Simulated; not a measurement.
# Hf2S8, PBE: a self-consistent calculation at fixed positions

Program: an electronic-structure code (development build), plane waves with its own PAW datasets. The cell is a known structure type with other elements put in, at an estimated volume. It was generated, and needn't be a real material.

## Input

Lengths are in Å, energies in eV and positions fractional. Keys for the starting density, mixing and convergence are left out.

```yaml
crystal:
  lattice:
    - [5.783576, 0.0, 0.0]
    - [0.0, 5.783576, 0.0]
    - [0.0, 0.0, 6.045497]
  atoms:
    - { symbol: Hf, position: [0.0, 0.0, 0.2245] }
    - { symbol: Hf, position: [0.0, 0.0, 0.7245] }
    - { symbol: S, position: [0.144, 0.328, 0.0] }
    - { symbol: S, position: [0.672, 0.144, 0.0] }
    - { symbol: S, position: [0.856, 0.672, 0.0] }
    - { symbol: S, position: [0.328, 0.856, 0.0] }
    - { symbol: S, position: [0.856, 0.328, 0.5] }
    - { symbol: S, position: [0.328, 0.144, 0.5] }
    - { symbol: S, position: [0.144, 0.672, 0.5] }
    - { symbol: S, position: [0.672, 0.856, 0.5] }
kpoints:
  mp_grid: { grid: [3, 3, 3], shift: [0.0, 0.0, 0.5] }
magnetization:
  spin_polarized: false
scf:
  occupations: { method: fermi_dirac, width: 0.0104 }
  lower_state_search: "off"
hamiltonian:
  pseudopotentials: { kind: paw }
  xc: pbe
basis:
  ecutwfc: 420
```

## Result

- Free energy: -38664.2816 eV per cell, -3866.4282 eV per atom (its zero depends on the PAW datasets)
- Energy extrapolated to zero smearing: -38664.2799 eV per cell
- Valence electrons: 100
- k-points at the start of the run: 6
- Spin: not polarised

Electrons near each atom are the smooth valence density's integral over a sphere (radii in Å: Hf 1.40, S 1.32). The spheres may overlap, only waves up to 11 Å⁻¹ are summed, and the values aren't ionic charges.

| Atom | Electrons |
|---|---|
| Hf 1 | 24.33 |
| Hf 2 | 24.33 |
| S 3 | 5.20 |
| S 4 | 5.20 |
| S 5 | 5.20 |
| S 6 | 5.20 |
| S 7 | 5.20 |
| S 8 | 5.20 |
| S 9 | 5.20 |
| S 10 | 5.20 |

Long-wave Fourier components of the smooth valence density, as its integral over the cell times exp(-iG·r), in electrons:

| h k l | d, Å | Re | Im |
|---|---|---|---|
| 0 1 0 | 5.784 | 48.5 | 0.00 |
| 1 0 0 | 5.784 | 48.5 | 0.00 |
| 1 1 0 | 4.090 | 32.3 | 0.00 |
| 1 -1 0 | 4.090 | 32.3 | 0.00 |
| 0 0 2 | 3.023 | -12.9 | -11.1 |
| 0 2 0 | 2.892 | 26.1 | 0.00 |
| 2 0 0 | 2.892 | 26.1 | 0.00 |
| 0 1 2 | 2.679 | -29.1 | -10.2 |
| 0 1 -2 | 2.679 | -29.1 | 10.2 |
| 1 0 2 | 2.679 | -29.1 | -10.2 |
| 1 0 -2 | 2.679 | -29.1 | 10.2 |
| 1 2 0 | 2.587 | 29.2 | 0.00 |
| 1 -2 0 | 2.587 | 29.2 | 0.00 |
| 2 1 0 | 2.587 | 29.2 | 0.00 |

This state isn't known to be the ground state.
